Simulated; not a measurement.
# Hg2Gd, a composed functional: a self-consistent calculation at fixed positions

Program: an electronic-structure code (development build), plane waves with its own PAW datasets. The cell is a known structure type with other elements put in, at an estimated volume. It was generated, and needn't be a real material.

## Input

Lengths are in Å, energies in eV and positions fractional. Keys for the starting density, mixing and convergence are left out.

```yaml
crystal:
  lattice:
    - [2.451323, 4.245817, 0.0]
    - [-2.451323, 4.245817, 0.0]
    - [0.0, 0.0, 3.535867]
  atoms:
    - { symbol: Hg, position: [0.3333, 0.3334, 0.5], spin: 0.0 }
    - { symbol: Hg, position: [0.6666, 0.6667, 0.5], spin: 0.0 }
    - { symbol: Gd, position: [0.0, 0.0, 0.0], spin: 7.0 }
kpoints:
  mp_grid: { grid: [4, 4, 5], shift: [0, 0, 0] }
magnetization:
  spin_polarized: true
scf:
  occupations: { method: fermi_dirac, width: 0.0327 }
hamiltonian:
  pseudopotentials: { kind: paw }
  xc:
    exchange: pbe
    correlation: pbe
    exx: { coeff: 0.421, omega: 0.179 }
basis:
  ecutwfc: 420
```

## Result

- Free energy: -36976.5107 eV per cell, -12325.5036 eV per atom (its zero depends on the PAW datasets)
- Energy extrapolated to zero smearing: -36976.5091 eV per cell
- Valence electrons: 58
- k-points at the start of the run: 21
- Spin: collinear
- Total spin moment of the cell: about 7.5 μB

Electrons near each atom are the smooth valence density's integral over a sphere (radii in Å: Hg 1.40, Gd 1.40). The spheres may overlap, only waves up to 11 Å⁻¹ are summed, and the values aren't ionic charges. The spin moments are the program's own, from other spheres that don't overlap.

| Atom | Electrons | Spin moment, μB |
|---|---|---|
| Hg 1 | 18.71 | 0.00 |
| Hg 2 | 18.71 | 0.00 |
| Gd 3 | 15.53 | 7.23 |

Long-wave Fourier components of the smooth valence density, as its integral over the cell times exp(-iG·r), in electrons:

| h k l | d, Å | Re | Im |
|---|---|---|---|
| 1 1 0 | 4.246 | -2.54 | 0.00 |
| 0 1 0 | 4.246 | -2.55 | 0.00 |
| 1 0 0 | 4.246 | -2.55 | 0.00 |
| 0 0 1 | 3.536 | -16.6 | 0.00 |
| 1 1 1 | 2.717 | 20.8 | 0.00 |
| 1 1 -1 | 2.717 | 20.8 | 0.00 |
| 0 1 1 | 2.717 | 20.8 | 0.00 |
| 0 1 -1 | 2.717 | 20.8 | 0.00 |
| 1 0 1 | 2.717 | 20.8 | 0.00 |
| 1 0 -1 | 2.717 | 20.8 | 0.00 |
| 1 2 0 | 2.451 | 28.8 | -0.01 |
| 2 1 0 | 2.451 | 28.8 | 0.01 |
| 1 -1 0 | 2.451 | 28.8 | 0.01 |
| 2 2 0 | 2.123 | -1.32 | 0.00 |

This state isn't known to be the ground state.
